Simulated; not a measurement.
# Co2MoB4, r2SCAN: a self-consistent calculation at fixed positions

Program: an electronic-structure code (development build), plane waves with its own PAW datasets. The cell is strained, with displaced atoms. It was generated, and needn't be a real material.

## Input

Lengths are in Å, energies in eV and positions fractional. Keys for the starting density, mixing and convergence are left out.

```yaml
crystal:
  lattice:
    - [-0.002138, -0.014939, 3.052667]
    - [3.10747, -0.004301, -0.002181]
    - [1.546025, 6.272202, -1.558536]
  atoms:
    - { symbol: Co, position: [0.172316, 0.819703, 0.354671] }
    - { symbol: Co, position: [0.814466, 0.175196, 0.642009] }
    - { symbol: Mo, position: [0.482389, 0.0039, 0.994383] }
    - { symbol: B, position: [0.382647, 0.621108, 0.761312] }
    - { symbol: B, position: [0.636109, 0.376552, 0.249033] }
    - { symbol: B, position: [0.938918, 0.551356, 0.890787] }
    - { symbol: B, position: [0.059797, 0.456503, 0.117471] }
kpoints:
  mp_grid: { grid: [6, 6, 3], shift: [0.5, 0.0, 0.0] }
magnetization:
  spin_polarized: false
scf:
  occupations: { method: methfessel_paxton, width: 0.0662 }
  lower_state_search: "off"
hamiltonian:
  pseudopotentials: { kind: paw }
  xc: r2scan
basis:
  ecutwfc: 500
```

## Result

- Free energy: -15855.7308 eV per cell, -2265.1044 eV per atom (its zero depends on the PAW datasets)
- Energy extrapolated to zero smearing: -15855.7308 eV per cell
- Valence electrons: 60
- k-points at the start of the run: 54
- Spin: not polarised

Electrons near each atom are the smooth valence density's integral over a sphere (radii in Å: Co 1.39, Mo 1.40, B 1.15). The spheres may overlap, only waves up to 11 Å⁻¹ are summed, and the values aren't ionic charges.

| Atom | Electrons |
|---|---|
| Co 1 | 16.96 |
| Co 2 | 16.90 |
| Mo 3 | 13.60 |
| B 4 | 3.42 |
| B 5 | 3.31 |
| B 6 | 4.09 |
| B 7 | 4.06 |

Long-wave Fourier components of the smooth valence density, as its integral over the cell times exp(-iG·r), in electrons:

| h k l | d, Å | Re | Im |
|---|---|---|---|
| 0 0 1 | 6.267 | -3.52 | 0.12 |
| 0 0 2 | 3.133 | -0.48 | 0.63 |
| 0 1 0 | 3.018 | 14.1 | 0.06 |
| 0 1 1 | 3.014 | 14.1 | 0.56 |
| 1 0 -1 | 2.973 | 4.11 | -0.09 |
| 1 0 0 | 2.959 | 4.01 | -0.27 |
| 0 1 -1 | 2.497 | -15.9 | -0.44 |
| 0 1 2 | 2.490 | -15.6 | -0.55 |
| 1 0 -2 | 2.476 | -25.9 | -0.62 |
| 1 0 1 | 2.453 | -25.6 | -2.20 |
| 1 -1 -1 | 2.179 | 15.3 | -0.35 |
| 1 1 0 | 2.176 | 15.2 | 0.70 |
| 0 0 3 | 2.089 | 21.8 | 1.14 |
| 1 -1 -2 | 2.062 | -17.5 | -0.44 |

This state isn't known to be the ground state.
